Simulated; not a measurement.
# Nb2Cu4Se8K2, PBE: a self-consistent calculation at fixed positions

Program: an electronic-structure code (development build), plane waves with its own PAW datasets. The cell matches entry 1540320 of the Crystallography Open Database, at 0.988 times its volume per atom.

## Input

Lengths are in Å, energies in eV and positions fractional. Keys for the starting density, mixing and convergence are left out.

```yaml
crystal:
  lattice:
    - [-7.614409, 0.0, 0.0]
    - [0.0, 0.0, 5.64034]
    - [0.0, 9.357905, 2.82017]
  atoms:
    - { symbol: Nb, position: [0.75, 0.38882, 0.22198] }
    - { symbol: Nb, position: [0.25, 0.6108, 0.77802] }
    - { symbol: Cu, position: [0.0, 0.47897, 0.0] }
    - { symbol: Cu, position: [0.5, 0.47897, 0.0] }
    - { symbol: Se, position: [0.75, 0.74251, 0.00736] }
    - { symbol: Se, position: [0.25, 0.74987, 0.99264] }
    - { symbol: K, position: [0.75, 0.92936, 0.63428] }
    - { symbol: K, position: [0.25, 0.56364, 0.36572] }
    - { symbol: Se, position: [0.75, 0.53668, 0.42704] }
    - { symbol: Se, position: [0.25, 0.96372, 0.57296] }
    - { symbol: Cu, position: [0.75, 0.89225, 0.2155] }
    - { symbol: Cu, position: [0.25, 0.10775, 0.7845] }
    - { symbol: Se, position: [0.00761, 0.14145, 0.21846] }
    - { symbol: Se, position: [0.99239, 0.35991, 0.78154] }
    - { symbol: Se, position: [0.49239, 0.14145, 0.21846] }
    - { symbol: Se, position: [0.50761, 0.35991, 0.78154] }
kpoints:
  mp_grid: { grid: [3, 4, 2], shift: [0.0, 0.0, 0.5] }
magnetization:
  spin_polarized: false
scf:
  occupations: { method: fermi_dirac }
  lower_state_search: "off"
hamiltonian:
  pseudopotentials: { kind: paw }
  xc: pbe
basis:
  ecutwfc: 420
```

## Result

- Free energy: -82445.1795 eV per cell, -5152.8237 eV per atom (its zero depends on the PAW datasets)
- Energy extrapolated to zero smearing: -82445.1791 eV per cell
- Valence electrons: 248
- k-points at the start of the run: 8
- Spin: not polarised

Electrons near each atom are the smooth valence density's integral over a sphere (radii in Å: Nb 1.40, Cu 1.40, Se 1.40, K 1.40). The spheres may overlap, only waves up to 11 Å⁻¹ are summed, and the values aren't ionic charges.

| Atom | Electrons |
|---|---|
| Nb 1 | 11.58 |
| Nb 2 | 11.58 |
| Cu 3 | 18.75 |
| Cu 4 | 18.75 |
| Se 5 | 15.20 |
| Se 6 | 15.20 |
| K 7 | 7.81 |
| K 8 | 7.81 |
| Se 9 | 15.16 |
| Se 10 | 15.16 |
| Cu 11 | 18.74 |
| Cu 12 | 18.74 |
| Se 13 | 15.17 |
| Se 14 | 15.17 |
| Se 15 | 15.17 |
| Se 16 | 15.17 |

Long-wave Fourier components of the smooth valence density, as its integral over the cell times exp(-iG·r), in electrons:

| h k l | d, Å | Re | Im |
|---|---|---|---|
| 0 0 1 | 9.358 | 53.1 | 0.00 |
| 1 0 1 | 5.906 | 55.7 | 0.00 |
| 1 0 -1 | 5.906 | -55.7 | 0.00 |
| 0 1 0 | 5.400 | -24.1 | -7.80 |
| 0 1 1 | 5.400 | -24.1 | -7.80 |
| 0 0 2 | 4.679 | -22.9 | 0.00 |
| 1 1 0 | 4.405 | -9.13 | -16.1 |
| 1 1 1 | 4.405 | 9.13 | 16.1 |
| 1 -1 0 | 4.405 | 9.13 | -16.1 |
| 1 -1 -1 | 4.405 | -9.13 | 16.1 |
| 0 1 2 | 4.184 | -38.2 | 17.1 |
| 0 1 -1 | 4.184 | -38.2 | 17.1 |
| 1 0 2 | 3.986 | 13.1 | 0.00 |
| 1 0 -2 | 3.986 | -13.1 | 0.00 |

This state isn't known to be the ground state.
